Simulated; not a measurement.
# O, PBEsol: a self-consistent calculation at fixed positions

Program: an electronic-structure code (development build), plane waves with its own PAW datasets. The system is an isolated atom, molecule or cluster in a periodic box.

## Input

Lengths are in Å, energies in eV and positions fractional. Keys for the starting density, mixing and convergence are left out.

```yaml
crystal:
  lattice:
    - [11.844263, 0.0, 0.0]
    - [0.0, 11.28285, 0.0]
    - [0.0, 0.0, 10.144464]
  atoms:
    - { symbol: O, position: [0.146724, 0.165975, 0.939534] }
kpoints:
  mp_grid: { grid: [1, 1, 1], shift: [0.0, 0.0, 0.0] }
magnetization:
  spin_polarized: false
scf:
  occupations: { method: fermi_dirac }
  lower_state_search: "off"
hamiltonian:
  pseudopotentials: { kind: paw }
  xc: pbesol
basis:
  ecutwfc: 420
```

## Result

- Free energy: -553.4481 eV per cell, -553.4481 eV per atom (its zero depends on the PAW datasets)
- Energy extrapolated to zero smearing: -553.2572 eV per cell
- Valence electrons: 6
- k-points at the start of the run: 1
- Spin: not polarised

Electrons near each atom are the smooth valence density's integral over a sphere (radii in Å: O 0.95). The spheres may overlap, only waves up to 11 Å⁻¹ are summed, and the values aren't ionic charges.

| Atom | Electrons |
|---|---|
| O 1 | 5.00 |

Long-wave Fourier components of the smooth valence density, as its integral over the cell times exp(-iG·r), in electrons:

| h k l | d, Å | Re | Im |
|---|---|---|---|
| 1 0 0 | 11.844 | 3.53 | -4.66 |
| 0 1 0 | 11.283 | 2.94 | -5.04 |
| 0 0 1 | 10.145 | 5.38 | 2.15 |
| 1 1 0 | 8.169 | -2.18 | -5.25 |
| 1 -1 0 | 8.169 | 5.65 | 0.69 |
| 1 0 1 | 7.705 | 4.84 | -2.92 |
| 1 0 -1 | 7.705 | 1.50 | -5.45 |
| 0 1 1 | 7.544 | 4.45 | -3.47 |
| 0 1 -1 | 7.544 | 0.83 | -5.58 |
| 1 1 1 | 6.363 | -0.08 | -5.50 |
| 1 1 -1 | 6.363 | -3.85 | -3.94 |
| 1 -1 1 | 6.363 | 4.83 | 2.64 |
| 1 -1 -1 | 6.363 | 5.32 | -1.41 |
| 2 0 0 | 5.922 | -1.46 | -5.23 |

This state isn't known to be the ground state.
